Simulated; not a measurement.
# IrBaO3, r2SCAN: a self-consistent calculation at fixed positions

Program: an electronic-structure code (development build), plane waves with its own PAW datasets. The cell matches entry 2002425 of the Crystallography Open Database, at 0.961 times its volume per atom.

## Input

Lengths are in Å, energies in eV and positions fractional. Keys for the starting density, mixing and convergence are left out.

```yaml
crystal:
  lattice:
    - [4.04706631, 0.0, 0.0]
    - [0.0, 4.04706631, 0.0]
    - [0.0, 0.0, 4.04706631]
  atoms:
    - { symbol: Ir, position: [0.0, 0.0, 0.0] }
    - { symbol: Ba, position: [0.5, 0.5, 0.5] }
    - { symbol: O, position: [0.5, 0.0, 0.0] }
    - { symbol: O, position: [0.0, 0.5, 0.0] }
    - { symbol: O, position: [0.0, 0.0, 0.5] }
kpoints:
  mp_grid: { grid: [5, 5, 5], shift: [0.0, 0.0, 0.0] }
magnetization:
  spin_polarized: false
scf:
  occupations: { method: fermi_dirac }
  lower_state_search: "off"
hamiltonian:
  pseudopotentials: { kind: paw }
  xc: r2scan
basis:
  ecutwfc: 500
```

## Result

- Free energy: -19619.7023 eV per cell, -3923.9405 eV per atom (its zero depends on the PAW datasets)
- Energy extrapolated to zero smearing: -19619.6363 eV per cell
- Valence electrons: 45
- k-points at the start of the run: 10
- Spin: not polarised

Electrons near each atom are the smooth valence density's integral over a sphere (radii in Å: Ir 1.40, Ba 1.40, O 0.95). The spheres may overlap, only waves up to 11 Å⁻¹ are summed, and the values aren't ionic charges.

| Atom | Electrons |
|---|---|
| Ir 1 | 16.27 |
| Ba 2 | 7.40 |
| O 3 | 5.74 |
| O 4 | 5.74 |
| O 5 | 5.74 |

Long-wave Fourier components of the smooth valence density, as its integral over the cell times exp(-iG·r), in electrons:

| h k l | d, Å | Re | Im |
|---|---|---|---|
| 0 0 1 | 4.047 | 12.1 | 0.00 |
| 0 1 0 | 4.047 | 12.1 | 0.00 |
| 1 0 0 | 4.047 | 12.1 | 0.00 |
| 0 1 1 | 2.862 | 8.05 | 0.00 |
| 0 1 -1 | 2.862 | 8.05 | 0.00 |
| 1 0 1 | 2.862 | 8.05 | 0.00 |
| 1 0 -1 | 2.862 | 8.05 | 0.00 |
| 1 1 0 | 2.862 | 8.05 | 0.00 |
| 1 -1 0 | 2.862 | 8.05 | 0.00 |
| 1 1 1 | 2.337 | -5.46 | 0.00 |
| 1 1 -1 | 2.337 | -5.46 | 0.00 |
| 1 -1 1 | 2.337 | -5.46 | 0.00 |
| 1 -1 -1 | 2.337 | -5.46 | 0.00 |
| 0 0 2 | 2.023 | 16.0 | 0.00 |

This state isn't known to be the ground state.
